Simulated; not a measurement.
# Se2CeRb, PBE: a self-consistent calculation at fixed positions

Program: an electronic-structure code (development build), plane waves with its own PAW datasets. The cell is disordered. It was generated, and needn't be a real material.

## Input

Lengths are in Å, energies in eV and positions fractional. Keys for the starting density, mixing and convergence are left out.

```yaml
crystal:
  lattice:
    - [5.225162, -0.444636, -0.773]
    - [-0.29553, 4.980588, 0.895595]
    - [-0.464803, 0.541104, 5.415056]
  atoms:
    - { symbol: Se, position: [0.280338, 0.910603, 0.207213] }
    - { symbol: Se, position: [0.054063, 0.583106, 0.9092] }
    - { symbol: Ce, position: [0.905871, 0.138294, 0.613032] }
    - { symbol: Rb, position: [0.561107, 0.513376, 0.001763] }
kpoints:
  mp_grid: { grid: [4, 4, 4], shift: [0.0, 0.0, 0.0] }
magnetization:
  spin_polarized: false
scf:
  occupations: { method: fermi_dirac, width: 0.0494 }
  lower_state_search: "off"
hamiltonian:
  pseudopotentials: { kind: paw }
  xc: pbe
basis:
  ecutwfc: 420
```

## Result

- Free energy: -20781.7911 eV per cell, -5195.4478 eV per atom (its zero depends on the PAW datasets)
- Energy extrapolated to zero smearing: -20781.7121 eV per cell
- Valence electrons: 53
- k-points at the start of the run: 36
- Spin: not polarised

Electrons near each atom are the smooth valence density's integral over a sphere (radii in Å: Se 1.40, Ce 1.40, Rb 1.40). The spheres may overlap, only waves up to 11 Å⁻¹ are summed, and the values aren't ionic charges.

| Atom | Electrons |
|---|---|
| Se 1 | 14.91 |
| Se 2 | 15.21 |
| Ce 3 | 9.24 |
| Rb 4 | 7.65 |

Long-wave Fourier components of the smooth valence density, as its integral over the cell times exp(-iG·r), in electrons:

| h k l | d, Å | Re | Im |
|---|---|---|---|
| 0 0 1 | 5.140 | 15.8 | -0.60 |
| 1 0 0 | 5.120 | 11.2 | -11.4 |
| 0 1 0 | 4.842 | -1.59 | 8.71 |
| 0 1 1 | 4.065 | -9.09 | -2.23 |
| 1 0 -1 | 4.059 | 12.4 | -20.4 |
| 1 -1 0 | 3.723 | -14.9 | -6.78 |
| 1 -1 -1 | 3.658 | 3.44 | -12.2 |
| 1 1 0 | 3.344 | 5.93 | -5.67 |
| 1 0 1 | 3.309 | -9.89 | 4.48 |
| 0 1 -1 | 3.155 | -17.8 | 21.9 |
| 1 1 1 | 2.856 | -17.4 | -1.60 |
| 1 1 -1 | 2.753 | 8.29 | 7.76 |
| 1 -1 1 | 2.623 | -15.2 | -5.82 |
| 0 0 2 | 2.570 | -0.47 | 0.36 |

This state isn't known to be the ground state.
